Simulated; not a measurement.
# S2CuSc, a composed functional: a self-consistent calculation at fixed positions

Program: an electronic-structure code (development build), plane waves with its own PAW datasets. The cell is strained, with displaced atoms. It was generated, and needn't be a real material.

## Input

Lengths are in Å, energies in eV and positions fractional. Keys for the starting density, mixing and convergence are left out.

```yaml
crystal:
  lattice:
    - [1.801976, 3.079495, 0.056749]
    - [-1.931593, 3.154329, 0.072495]
    - [-0.025719, 0.121883, 6.191708]
  atoms:
    - { symbol: S, position: [0.324169, 0.362228, 0.771072] }
    - { symbol: S, position: [0.682797, 0.680113, 0.256816] }
    - { symbol: Cu, position: [0.318236, 0.366474, 0.415397], spin: 1.0 }
    - { symbol: Sc, position: [0.032019, 0.006615, 0.996459] }
kpoints:
  mp_grid: { grid: [3, 3, 2], shift: [0, 0, 0] }
magnetization:
  spin_polarized: true
scf:
  occupations: { method: fermi_dirac }
hamiltonian:
  pseudopotentials: { kind: paw }
  xc: { preset: r2scan0, exx: 0.357 }
basis:
  ecutwfc: 500
```

## Result

The hybrid ran on the mesh above. Its free energy and density were then corrected to a 6×6×3 mesh, by adding the change that an r2SCAN run showed between the two meshes.

- Free energy: -10585.1055 eV per cell, -2646.2764 eV per atom (its zero depends on the PAW datasets)
- Valence electrons: 42
- k-points at the start of the run: 10
- Spin: collinear, with every site's spin moment under 0.01 μB

Electrons near each atom are the smooth valence density's integral over a sphere (radii in Å: S 1.32, Cu 1.40, Sc 1.40). The spheres may overlap, only waves up to 11 Å⁻¹ are summed, and the values aren't ionic charges.

| Atom | Electrons |
|---|---|
| S 1 | 5.57 |
| S 2 | 5.61 |
| Cu 3 | 18.86 |
| Sc 4 | 9.47 |

Long-wave Fourier components of the smooth valence density, as the integral over the cell of the density times exp(-iG·r), in electrons:

| h k l | d, Å | Re | Im |
|---|---|---|---|
| 0 0 1 | 6.188 | -5.59 | -8.73 |
| 0 1 0 | 3.259 | -6.81 | -11.1 |
| 1 0 0 | 3.145 | -2.38 | -14.8 |
| 1 1 0 | 3.113 | -2.74 | 12.6 |
| 0 0 2 | 3.094 | 8.07 | 14.3 |
| 0 1 1 | 2.917 | 13.0 | 13.2 |
| 0 1 -1 | 2.852 | 15.3 | 4.13 |
| 1 1 1 | 2.827 | 13.2 | -8.67 |
| 1 0 1 | 2.820 | 8.45 | 12.7 |
| 1 0 -1 | 2.787 | 13.0 | 6.53 |
| 1 1 -1 | 2.737 | 7.38 | -15.7 |
| 0 1 2 | 2.275 | 10.6 | -12.5 |
| 1 1 2 | 2.240 | -6.88 | -0.06 |
| 1 0 2 | 2.221 | 13.3 | -11.0 |

This state isn't known to be the ground state.
